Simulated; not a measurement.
# O8H4Cr4, PBE +U: a self-consistent calculation at fixed positions

Program: an electronic-structure code (development build), plane waves with its own PAW datasets. The cell matches entry 1534363 of the Crystallography Open Database, at 1.027 times its volume per atom.

## Input

Lengths are in Å, energies in eV and positions fractional. Keys for the starting density, mixing and convergence are left out.

```yaml
crystal:
  lattice:
    - [4.91603579, 4.37025796, 0.0]
    - [4.91603579, -4.37025796, 0.0]
    - [0.0, 0.0, 2.98916767]
  atoms:
    - { symbol: O, position: [0.3035, 0.3125, 0.0] }
    - { symbol: O, position: [0.8035, 0.8125, 0.0] }
    - { symbol: O, position: [0.0625, 0.0535, 0.5] }
    - { symbol: O, position: [0.5625, 0.5535, 0.5] }
    - { symbol: H, position: [0.335, 0.157, 0.0] }
    - { symbol: H, position: [0.835, 0.657, 0.0] }
    - { symbol: H, position: [0.407, 0.585, 0.5] }
    - { symbol: H, position: [0.907, 0.085, 0.5] }
    - { symbol: Cr, position: [0.125, 0.875, 0.0] }
    - { symbol: Cr, position: [0.625, 0.375, 0.0] }
    - { symbol: Cr, position: [0.125, 0.375, 0.5] }
    - { symbol: Cr, position: [0.625, 0.875, 0.5] }
    - { symbol: O, position: [0.396, 0.91, 0.0] }
    - { symbol: O, position: [0.896, 0.41, 0.0] }
    - { symbol: O, position: [0.16, 0.646, 0.5] }
    - { symbol: O, position: [0.66, 0.146, 0.5] }
kpoints:
  mp_grid: { grid: [3, 3, 6], shift: [0.5, 0.5, 0.5] }
magnetization:
  spin_polarized: true
scf:
  occupations: { method: fermi_dirac }
hamiltonian:
  pseudopotentials: { kind: paw }
  xc: pbe
  hubbard:
    projectors: atomic
    sites: [{ species: Cr, l: d, u: 4.67, j: 0.51 }]
basis:
  ecutwfc: 420
```

## Result

- Free energy: -18106.1465 eV per cell, -1131.6342 eV per atom (its zero depends on the PAW datasets)
- Energy extrapolated to zero smearing: -18106.1464 eV per cell
- Valence electrons: 108
- k-points at the start of the run: 12
- Spin: collinear
- Total spin moment of the cell: about 12.0 μB

Electrons near each atom are the smooth valence density's integral over a sphere (radii in Å: O 0.95, H 0.66, Cr 1.40). The spheres may overlap, only waves up to 11 Å⁻¹ are summed, and the values aren't ionic charges. The spin moments are the program's own, from other spheres that don't overlap.

| Atom | Electrons | Spin moment, μB |
|---|---|---|
| O 1 | 5.94 | -0.02 |
| O 2 | 5.94 | -0.02 |
| O 3 | 5.94 | -0.02 |
| O 4 | 5.94 | -0.02 |
| H 5 | 0.96 | 0.01 |
| H 6 | 0.96 | 0.01 |
| H 7 | 0.96 | 0.01 |
| H 8 | 0.96 | 0.01 |
| Cr 9 | 14.14 | 2.31 |
| Cr 10 | 14.14 | 2.31 |
| Cr 11 | 14.14 | 2.31 |
| Cr 12 | 14.14 | 2.31 |
| O 13 | 5.75 | -0.03 |
| O 14 | 5.75 | -0.03 |
| O 15 | 5.75 | -0.03 |
| O 16 | 5.75 | -0.03 |

Long-wave Fourier components of the smooth valence density, as the integral over the cell of the density times exp(-iG·r), in electrons:

| h k l | d, Å | Re | Im |
|---|---|---|---|
| 1 -1 0 | 4.370 | 0.94 | 0.00 |
| 0 2 0 | 3.266 | 2.34 | 37.1 |
| 2 0 0 | 3.266 | -2.34 | -37.1 |
| 1 1 1 | 2.554 | 14.0 | -4.53 |
| 1 1 -1 | 2.554 | 14.0 | -4.53 |
| 1 -1 1 | 2.467 | 0.00 | -34.4 |
| 1 -1 -1 | 2.467 | 0.00 | -34.4 |
| 2 2 0 | 2.458 | 23.8 | -5.23 |
| 0 2 1 | 2.205 | -6.27 | 22.0 |
| 0 2 -1 | 2.205 | -6.27 | 22.0 |
| 2 0 1 | 2.205 | -6.27 | 22.0 |
| 2 0 -1 | 2.205 | -6.27 | 22.0 |
| 2 -2 0 | 2.185 | -2.96 | 0.00 |
| 1 3 0 | 2.142 | 12.3 | -21.7 |

This state isn't known to be the ground state.
